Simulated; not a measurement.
# Ir2Cd2, r2SCAN with spin-orbit coupling: a self-consistent calculation at fixed positions

Program: an electronic-structure code (development build), plane waves with its own PAW datasets. The cell is a known structure type with other elements put in, then strained and with its atoms displaced. It was generated, and needn't be a real material.

## Input

Lengths are in Å, energies in eV and positions fractional. Keys for the starting density, mixing and convergence are left out.

```yaml
crystal:
  lattice:
    - [4.462707, 0.032858, 0.050508]
    - [0.032858, 4.380198, 0.1014]
    - [0.048435, 0.097237, 4.445503]
  atoms:
    - { symbol: Ir, position: [0.99454, 0.497921, 0.507579] }
    - { symbol: Ir, position: [0.488995, 0.998037, 0.508771] }
    - { symbol: Cd, position: [0.993598, 0.005933, 0.021947] }
    - { symbol: Cd, position: [0.500981, 0.502837, 0.000392] }
kpoints:
  mp_grid: { grid: [4, 4, 4], shift: [0.5, 0.5, 0.0] }
magnetization:
  noncollinear: true
  spin_orbit: true
scf:
  occupations: { method: fermi_dirac, width: 0.0844 }
hamiltonian:
  pseudopotentials: { kind: paw_fr }
  xc: r2scan
basis:
  ecutwfc: 500
```

## Result

- Free energy: -40365.0142 eV per cell, -10091.2535 eV per atom (its zero depends on the PAW datasets)
- Energy extrapolated to zero smearing: -40364.9534 eV per cell
- Valence electrons: 74
- k-points at the start of the run: 32
- Spin: spinor wavefunctions, with every site's spin moment under 0.01 μB

Electrons near each atom are the smooth valence density's integral over a sphere (radii in Å: Ir 1.40, Cd 1.40). The spheres may overlap, only waves up to 11 Å⁻¹ are summed, and the values aren't ionic charges.

| Atom | Electrons |
|---|---|
| Ir 1 | 15.51 |
| Ir 2 | 15.51 |
| Cd 3 | 18.62 |
| Cd 4 | 18.61 |

Long-wave Fourier components of the smooth valence density, as its integral over the cell times exp(-iG·r), in electrons:

| h k l | d, Å | Re | Im |
|---|---|---|---|
| 1 0 0 | 4.462 | 0.01 | 0.30 |
| 0 0 1 | 4.441 | 6.26 | -0.94 |
| 0 1 0 | 4.377 | -0.01 | -0.33 |
| 0 1 1 | 3.189 | -0.21 | -2.07 |
| 1 0 1 | 3.182 | -0.07 | -0.96 |
| 1 1 0 | 3.147 | 7.00 | -1.64 |
| 1 0 -1 | 3.114 | -0.26 | 2.93 |
| 1 -1 0 | 3.103 | 6.95 | 0.43 |
| 0 1 -1 | 3.050 | -0.06 | 1.51 |
| 1 1 1 | 2.627 | 41.4 | -1.74 |
| 1 -1 -1 | 2.563 | 40.1 | 4.21 |
| 1 -1 1 | 2.524 | 39.8 | -0.80 |
| 1 1 -1 | 2.512 | 39.4 | 3.26 |
| 2 0 0 | 2.231 | 34.7 | 2.14 |

A later search on this cell and these settings reached a lower state, so the state above isn't the ground state.
